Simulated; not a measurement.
# Co2O4H2, a composed functional: a self-consistent calculation at fixed positions

Program: an electronic-structure code (development build), plane waves with its own PAW datasets. The cell is a known structure type with other elements put in, at an estimated volume. It was generated, and needn't be a real material.

## Input

Lengths are in Å, energies in eV and positions fractional. Keys for the starting density, mixing and convergence are left out.

```yaml
crystal:
  lattice:
    - [4.872554, 0.0, 0.0]
    - [0.0, 4.37414653, 0.0]
    - [0.0, 0.0, 2.95491778]
  atoms:
    - { symbol: Co, position: [0.0, 0.29, 0.0] }
    - { symbol: Co, position: [0.5, 0.71, 0.5] }
    - { symbol: O, position: [0.35, 0.475, 0.0] }
    - { symbol: O, position: [0.85, 0.525, 0.5] }
    - { symbol: O, position: [0.648, 0.007, 0.0] }
    - { symbol: O, position: [0.148, 0.993, 0.5] }
    - { symbol: H, position: [0.529, 0.22, 0.0] }
    - { symbol: H, position: [0.029, 0.78, 0.5] }
kpoints:
  mp_grid: { grid: [4, 4, 6], shift: [0.5, 0.0, 0.0] }
magnetization:
  spin_polarized: false
scf:
  occupations: { method: fermi_dirac }
  lower_state_search: "off"
hamiltonian:
  pseudopotentials: { kind: paw }
  xc: { exchange: { pbe: 0.73, slater: 0.27 }, correlation: pbe }
basis:
  ecutwfc: 420
```

## Result

- Free energy: -12479.1600 eV per cell, -1559.8950 eV per atom (its zero depends on the PAW datasets)
- Energy extrapolated to zero smearing: -12479.1068 eV per cell
- Valence electrons: 60
- k-points at the start of the run: 24
- Spin: not polarised

Electrons near each atom are the smooth valence density's integral over a sphere (radii in Å: Co 1.39, O 0.95, H 0.66). The spheres may overlap, only waves up to 11 Å⁻¹ are summed, and the values aren't ionic charges.

| Atom | Electrons |
|---|---|
| Co 1 | 17.13 |
| Co 2 | 17.13 |
| O 3 | 5.66 |
| O 4 | 5.66 |
| O 5 | 5.68 |
| O 6 | 5.68 |
| H 7 | 0.84 |
| H 8 | 0.84 |

Long-wave Fourier components of the smooth valence density, as the integral over the cell of the density times exp(-iG·r), in electrons:

| h k l | d, Å | Re | Im |
|---|---|---|---|
| 0 1 0 | 4.374 | -6.70 | 0.00 |
| 1 1 0 | 3.255 | -0.64 | -22.8 |
| 1 -1 0 | 3.255 | 0.64 | 22.8 |
| 1 0 1 | 2.527 | 12.6 | 0.08 |
| 1 0 -1 | 2.527 | 12.6 | 0.08 |
| 0 1 1 | 2.449 | 0.00 | -23.8 |
| 0 1 -1 | 2.449 | 0.00 | -23.8 |
| 2 0 0 | 2.436 | 18.5 | -0.33 |
| 1 1 1 | 2.188 | -5.38 | 10.7 |
| 1 1 -1 | 2.188 | -5.38 | 10.7 |
| 1 -1 1 | 2.188 | -5.38 | 10.7 |
| 1 -1 -1 | 2.188 | -5.38 | 10.7 |
| 0 2 0 | 2.187 | -5.58 | 0.00 |
| 2 1 0 | 2.128 | -4.78 | -12.3 |

This state isn't known to be the ground state. Spin polarisation was switched off, and a magnetic state may lie much lower.
